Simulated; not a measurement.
# LaCuGa3, a composed functional: a self-consistent calculation at fixed positions

Program: an electronic-structure code (development build), plane waves with its own PAW datasets. The cell is strained, with displaced atoms. It was generated, and needn't be a real material.

## Input

Lengths are in Å, energies in eV and positions fractional. Keys for the starting density, mixing and convergence are left out.

```yaml
crystal:
  lattice:
    - [-0.006602, 4.22435, 0.000617]
    - [4.22593, -0.006602, -0.007252]
    - [2.118508, 2.108121, -5.151339]
  atoms:
    - { symbol: La, position: [0.125544, 0.129124, 0.741152] }
    - { symbol: Cu, position: [0.508731, 0.547513, 0.941062] }
    - { symbol: Ga, position: [0.863129, 0.370921, 0.250116] }
    - { symbol: Ga, position: [0.338171, 0.811055, 0.257326] }
    - { symbol: Ga, position: [0.755489, 0.71261, 0.504155] }
kpoints:
  mp_grid: { grid: [5, 5, 4], shift: [0.0, 0.0, 0.0] }
magnetization:
  spin_polarized: false
scf:
  occupations: { method: fermi_dirac }
  lower_state_search: "off"
hamiltonian:
  pseudopotentials: { kind: paw }
  xc: { exchange: { pbe: 0.3, rpbe: 0.7 }, correlation: vwn5 }
basis:
  ecutwfc: 420
```

## Result

- Free energy: -24449.5282 eV per cell, -4889.9056 eV per atom (its zero depends on the PAW datasets)
- Energy extrapolated to zero smearing: -24449.5001 eV per cell
- Valence electrons: 69
- k-points at the start of the run: 51
- Spin: not polarised

Electrons near each atom are the smooth valence density's integral over a sphere (radii in Å: La 1.40, Cu 1.40, Ga 1.40). The spheres may overlap, only waves up to 11 Å⁻¹ are summed, and the values aren't ionic charges.

| Atom | Electrons |
|---|---|
| La 1 | 8.28 |
| Cu 2 | 18.79 |
| Ga 3 | 12.29 |
| Ga 4 | 12.29 |
| Ga 5 | 12.57 |

Long-wave Fourier components of the smooth valence density, as its integral over the cell times exp(-iG·r), in electrons:

| h k l | d, Å | Re | Im |
|---|---|---|---|
| 0 0 1 | 5.148 | 3.84 | -8.49 |
| 0 1 1 | 3.914 | -8.06 | -4.24 |
| 1 0 0 | 3.909 | -10.4 | 6.14 |
| 1 0 1 | 3.908 | -12.8 | -11.9 |
| 0 1 0 | 3.905 | -17.1 | 12.7 |
| 1 -1 0 | 2.992 | 8.75 | 2.29 |
| 1 1 1 | 2.983 | 10.8 | -4.06 |
| 0 1 2 | 2.669 | -14.5 | 3.18 |
| 1 0 -1 | 2.664 | -14.0 | -3.55 |
| 1 0 2 | 2.663 | -12.8 | 2.11 |
| 0 1 -1 | 2.660 | -12.8 | -4.76 |
| 1 -1 -1 | 2.590 | 4.57 | -19.3 |
| 1 -1 1 | 2.584 | 4.19 | 29.7 |
| 1 1 2 | 2.583 | -1.14 | 22.3 |

This state isn't known to be the ground state.
